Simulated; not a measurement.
# Bi2YCo3O7, r2SCAN: a self-consistent calculation at fixed positions

Program: an electronic-structure code (development build), plane waves with its own PAW datasets. The cell is a known structure type with other elements put in, at an estimated volume. It was generated, and needn't be a real material.

## Input

Lengths are in Å, energies in eV and positions fractional. Keys for the starting density, mixing and convergence are left out.

```yaml
crystal:
  lattice:
    - [3.73137368, 0.0, 0.0]
    - [0.0, 3.79590291, 0.0]
    - [0.0, 0.0, 11.39494389]
  atoms:
    - { symbol: Bi, position: [0.5, 0.5, 0.1841] }
    - { symbol: Bi, position: [0.5, 0.5, 0.8159] }
    - { symbol: "Y", position: [0.5, 0.5, 0.5] }
    - { symbol: Co, position: [0.0, 0.0, 0.0] }
    - { symbol: Co, position: [0.0, 0.0, 0.3547] }
    - { symbol: Co, position: [0.0, 0.0, 0.6453] }
    - { symbol: O, position: [0.0, 0.0, 0.1587] }
    - { symbol: O, position: [0.0, 0.0, 0.8413] }
    - { symbol: O, position: [0.5, 0.0, 0.3768] }
    - { symbol: O, position: [0.5, 0.0, 0.6232] }
    - { symbol: O, position: [0.0, 0.5, 0.3776] }
    - { symbol: O, position: [0.0, 0.5, 0.6224] }
    - { symbol: O, position: [0.0, 0.5, 0.0] }
kpoints:
  mp_grid: { grid: [5, 5, 2], shift: [0.0, 0.0, 0.5] }
magnetization:
  spin_polarized: false
scf:
  occupations: { method: gaussian, width: 0.0543 }
  lower_state_search: "off"
hamiltonian:
  pseudopotentials: { kind: paw }
  xc: r2scan
basis:
  ecutwfc: 500
```

## Result

- Free energy: -48054.7266 eV per cell, -3696.5174 eV per atom (its zero depends on the PAW datasets)
- Energy extrapolated to zero smearing: -48054.7206 eV per cell
- Valence electrons: 134
- k-points at the start of the run: 9
- Spin: not polarised

Electrons near each atom are the smooth valence density's integral over a sphere (radii in Å: Bi 1.40, Y 1.40, Co 1.39, O 0.95). The spheres may overlap, only waves up to 11 Å⁻¹ are summed, and the values aren't ionic charges.

| Atom | Electrons |
|---|---|
| Bi 1 | 12.39 |
| Bi 2 | 12.39 |
| Y 3 | 9.06 |
| Co 4 | 17.75 |
| Co 5 | 17.45 |
| Co 6 | 17.45 |
| O 7 | 5.64 |
| O 8 | 5.64 |
| O 9 | 5.78 |
| O 10 | 5.78 |
| O 11 | 5.77 |
| O 12 | 5.77 |
| O 13 | 5.63 |

Long-wave Fourier components of the smooth valence density, as its integral over the cell times exp(-iG·r), in electrons:

| h k l | d, Å | Re | Im |
|---|---|---|---|
| 0 0 1 | 11.395 | -7.22 | 0.00 |
| 0 0 2 | 5.697 | 1.60 | 0.00 |
| 0 0 3 | 3.798 | 23.3 | 0.00 |
| 0 1 0 | 3.796 | 20.9 | 0.00 |
| 1 0 0 | 3.731 | 30.8 | 0.00 |
| 0 1 1 | 3.601 | -3.57 | 0.00 |
| 0 1 -1 | 3.601 | -3.57 | 0.00 |
| 1 0 1 | 3.546 | 6.11 | 0.00 |
| 1 0 -1 | 3.546 | 6.11 | 0.00 |
| 0 1 2 | 3.159 | 3.41 | 0.00 |
| 0 1 -2 | 3.159 | 3.41 | 0.00 |
| 1 0 2 | 3.122 | 12.7 | 0.00 |
| 1 0 -2 | 3.122 | 12.7 | 0.00 |
| 0 0 4 | 2.849 | -24.1 | 0.00 |

This state isn't known to be the ground state.
